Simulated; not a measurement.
# Tb2Cd2, r2SCAN +U: a self-consistent calculation at fixed positions

Program: an electronic-structure code (development build), plane waves with its own PAW datasets. The cell matches entry 1524580 of the Crystallography Open Database, at 1.027 times its volume per atom.

## Input

Lengths are in Å, energies in eV and positions fractional. Keys for the starting density, mixing and convergence are left out.

```yaml
crystal:
  lattice:
    - [3.76686236, 0.0, 3.76686236]
    - [0.0, 3.76686236, 0.0]
    - [3.76686236, 0.0, -3.76686236]
  atoms:
    - { symbol: Tb, position: [0.0, 0.0, 0.0] }
    - { symbol: Tb, position: [0.5, 0.0, 0.5] }
    - { symbol: Cd, position: [0.0, 0.5, 0.5] }
    - { symbol: Cd, position: [0.5, 0.5, 0.0] }
  symmetry: { detect: false, time_reversal: true }
kpoints:
  mp_grid: { grid: [4, 5, 4], shift: [0.5, 0.0, 0.5] }
magnetization:
  spin_polarized: true
scf:
  occupations: { method: fermi_dirac }
  lower_state_search: "off"
hamiltonian:
  pseudopotentials: { kind: paw }
  xc: r2scan
  hubbard:
    projectors: all-electron-ortho-atomic
    sites: [{ species: Tb, l: f, u: 6.36, j: 0.49 }]
basis:
  ecutwfc: 500
```

## Result

- Free energy: -36451.4881 eV per cell, -9112.8720 eV per atom (its zero depends on the PAW datasets)
- Energy extrapolated to zero smearing: -36451.4561 eV per cell
- Valence electrons: 78
- k-points at the start of the run: 40
- Spin: collinear
- Total spin moment of the cell: about 13.8 μB

Electrons near each atom are the smooth valence density's integral over a sphere (radii in Å: Tb 1.40, Cd 1.40). The spheres may overlap, only waves up to 11 Å⁻¹ are summed, and the values aren't ionic charges. The spin moments are the program's own, from other spheres that don't overlap.

| Atom | Electrons | Spin moment, μB |
|---|---|---|
| Tb 1 | 16.64 | 6.42 |
| Tb 2 | 16.64 | 6.42 |
| Cd 3 | 18.82 | 0.04 |
| Cd 4 | 18.82 | 0.04 |

Long-wave Fourier components of the smooth valence density, as its integral over the cell times exp(-iG·r), in electrons:

| h k l | d, Å | Re | Im |
|---|---|---|---|
| 0 1 0 | 3.767 | -4.09 | 0.00 |
| 1 0 1 | 3.767 | -4.10 | 0.00 |
| 1 0 -1 | 3.767 | -4.10 | 0.00 |
| 0 0 2 | 2.664 | 45.3 | 0.00 |
| 1 1 1 | 2.664 | 45.3 | 0.00 |
| 1 1 -1 | 2.664 | 45.3 | 0.00 |
| 1 -1 1 | 2.664 | 45.3 | 0.00 |
| 1 -1 -1 | 2.664 | 45.3 | 0.00 |
| 2 0 0 | 2.664 | 45.3 | 0.00 |
| 0 1 2 | 2.175 | -3.25 | 0.00 |
| 0 1 -2 | 2.175 | -3.25 | 0.00 |
| 2 1 0 | 2.175 | -3.25 | 0.00 |
| 2 -1 0 | 2.175 | -3.25 | 0.00 |
| 0 2 0 | 1.883 | 31.1 | 0.00 |

This state isn't known to be the ground state. An open f shell has many self-consistent states, and a run often ends in a higher one.
